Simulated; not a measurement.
# Pu2Sn6, r2SCAN +U: a self-consistent calculation at fixed positions

Program: an electronic-structure code (development build), plane waves with its own PAW datasets. The cell matches entry 1537745 of the Crystallography Open Database, at 1.024 times its volume per atom.

## Input

Lengths are in Å, energies in eV and positions fractional. Keys for the starting density, mixing and convergence are left out.

```yaml
crystal:
  lattice:
    - [4.66723917, 4.66723917, 0.0]
    - [0.0, 4.66723917, 4.66723917]
    - [4.66723917, 0.0, 4.66723917]
  atoms:
    - { symbol: Pu, position: [0.0, 0.0, 0.0], spin: 5.0 }
    - { symbol: Pu, position: [0.5, 0.5, 0.5], spin: -5.0 }
    - { symbol: Sn, position: [0.0, 0.5, 0.0], spin: 0.0 }
    - { symbol: Sn, position: [0.5, 0.0, 0.5], spin: 0.0 }
    - { symbol: Sn, position: [0.0, 0.0, 0.5], spin: 0.0 }
    - { symbol: Sn, position: [0.5, 0.5, 0.0], spin: 0.0 }
    - { symbol: Sn, position: [0.0, 0.5, 0.5], spin: 0.0 }
    - { symbol: Sn, position: [0.5, 0.0, 0.0], spin: 0.0 }
kpoints:
  mp_grid: { grid: [4, 4, 4], shift: [0.0, 0.0, 0.0] }
magnetization:
  spin_polarized: true
scf:
  occupations: { method: tetrahedron }
hamiltonian:
  pseudopotentials: { kind: paw }
  xc: r2scan
  hubbard:
    projectors: all-electron-ortho-atomic
    sites: [{ species: Pu, l: f, u_eff: 3.51 }]
basis:
  ecutwfc: 500
```

## Result

- Free energy: -66390.3026 eV per cell, -8298.7878 eV per atom (its zero depends on the PAW datasets)
- Valence electrons: 116
- k-points at the start of the run: 36 (the crystal's symmetry wasn't imposed)
- Spin: collinear
- Total spin moment of the cell: about 0.0 μB

Electrons near each atom are the smooth valence density's integral over a sphere (radii in Å: Pu 1.40, Sn 1.40). The spheres may overlap, only waves up to 11 Å⁻¹ are summed, and the values aren't ionic charges. The spin moments are the program's own, from other spheres that don't overlap.

| Atom | Electrons | Spin moment, μB |
|---|---|---|
| Pu 1 | 13.23 | 5.08 |
| Pu 2 | 13.23 | -5.08 |
| Sn 3 | 12.27 | 0.03 |
| Sn 4 | 12.27 | 0.02 |
| Sn 5 | 12.26 | 0.00 |
| Sn 6 | 12.26 | 0.00 |
| Sn 7 | 12.27 | -0.02 |
| Sn 8 | 12.27 | -0.03 |

Long-wave Fourier components of the smooth valence density, as the integral over the cell of the density times exp(-iG·r), in electrons:

| h k l | d, Å | Re | Im |
|---|---|---|---|
| 0 1 1 | 4.667 | 0.77 | 0.00 |
| 1 0 1 | 4.667 | 0.77 | 0.00 |
| 1 1 0 | 4.667 | 0.75 | 0.00 |
| 0 1 -1 | 3.300 | -1.16 | 0.00 |
| 1 0 -1 | 3.300 | -1.13 | 0.00 |
| 1 1 2 | 3.300 | -1.14 | 0.00 |
| 1 2 1 | 3.300 | -1.15 | 0.00 |
| 1 -1 0 | 3.300 | -1.14 | 0.00 |
| 2 1 1 | 3.300 | -1.13 | 0.00 |
| 1 0 2 | 2.814 | 0.03 | 0.00 |
| 1 2 2 | 2.814 | -0.03 | 0.00 |
| 1 -1 1 | 2.814 | 0.03 | 0.00 |
| 2 0 1 | 2.814 | 0.03 | 0.00 |
| 2 1 2 | 2.814 | 0.02 | 0.00 |

This state isn't known to be the ground state. An open f shell has many self-consistent states, and a run often ends in a higher one.
